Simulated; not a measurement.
# Ni2Cl4, a composed functional: a self-consistent calculation at fixed positions

Program: an electronic-structure code (development build), plane waves with its own PAW datasets. The cell is a known structure type with other elements put in, at an estimated volume. It was generated, and needn't be a real material.

## Input

Lengths are in Å, energies in eV and positions fractional. Keys for the starting density, mixing and convergence are left out.

```yaml
crystal:
  lattice:
    - [3.7391704, 0.0, 0.0]
    - [0.0, 3.27790846, 0.0]
    - [0.0, 0.0, 10.79550654]
  atoms:
    - { symbol: Ni, position: [0.0, 0.5, 0.0] }
    - { symbol: Ni, position: [0.5, 0.0, 0.5] }
    - { symbol: Cl, position: [0.173, 0.0, 0.132] }
    - { symbol: Cl, position: [0.327, 0.5, 0.632] }
    - { symbol: Cl, position: [0.673, 0.5, 0.368] }
    - { symbol: Cl, position: [0.827, 0.0, 0.868] }
kpoints:
  mp_grid: { grid: [5, 6, 2], shift: [0.5, 0.5, 0.0] }
magnetization:
  spin_polarized: false
scf:
  occupations: { method: fermi_dirac }
  lower_state_search: "off"
hamiltonian:
  pseudopotentials: { kind: paw }
  xc: { exchange: { pbe: 0.36, b88: 0.64 }, correlation: pbe }
basis:
  ecutwfc: 420
```

## Result

- Free energy: -16020.2638 eV per cell, -2670.0440 eV per atom (its zero depends on the PAW datasets)
- Energy extrapolated to zero smearing: -16020.1668 eV per cell
- Valence electrons: 64
- k-points at the start of the run: 18
- Spin: not polarised

Electrons near each atom are the smooth valence density's integral over a sphere (radii in Å: Ni 1.38, Cl 1.28). The spheres may overlap, only waves up to 11 Å⁻¹ are summed, and the values aren't ionic charges.

| Atom | Electrons |
|---|---|
| Ni 1 | 17.58 |
| Ni 2 | 17.58 |
| Cl 3 | 6.20 |
| Cl 4 | 6.20 |
| Cl 5 | 6.20 |
| Cl 6 | 6.20 |

Long-wave Fourier components of the smooth valence density, as the integral over the cell of the density times exp(-iG·r), in electrons:

| h k l | d, Å | Re | Im |
|---|---|---|---|
| 0 0 2 | 5.398 | 30.5 | 0.00 |
| 1 0 1 | 3.533 | 34.2 | 0.00 |
| 1 0 -1 | 3.533 | 34.2 | 0.00 |
| 0 1 1 | 3.136 | -17.6 | 0.00 |
| 0 1 -1 | 3.136 | -17.6 | 0.00 |
| 1 0 2 | 3.074 | -12.5 | 0.00 |
| 1 0 -2 | 3.074 | 12.5 | 0.00 |
| 0 0 4 | 2.699 | 14.1 | 0.00 |
| 1 0 3 | 2.593 | 21.0 | 0.00 |
| 1 0 -3 | 2.593 | 21.0 | 0.00 |
| 1 1 0 | 2.465 | -19.8 | 0.00 |
| 1 -1 0 | 2.465 | -19.8 | 0.00 |
| 0 1 3 | 2.423 | -31.8 | 0.00 |
| 0 1 -3 | 2.423 | -31.8 | 0.00 |

This state isn't known to be the ground state. Spin polarisation was switched off, and a magnetic state may lie much lower.
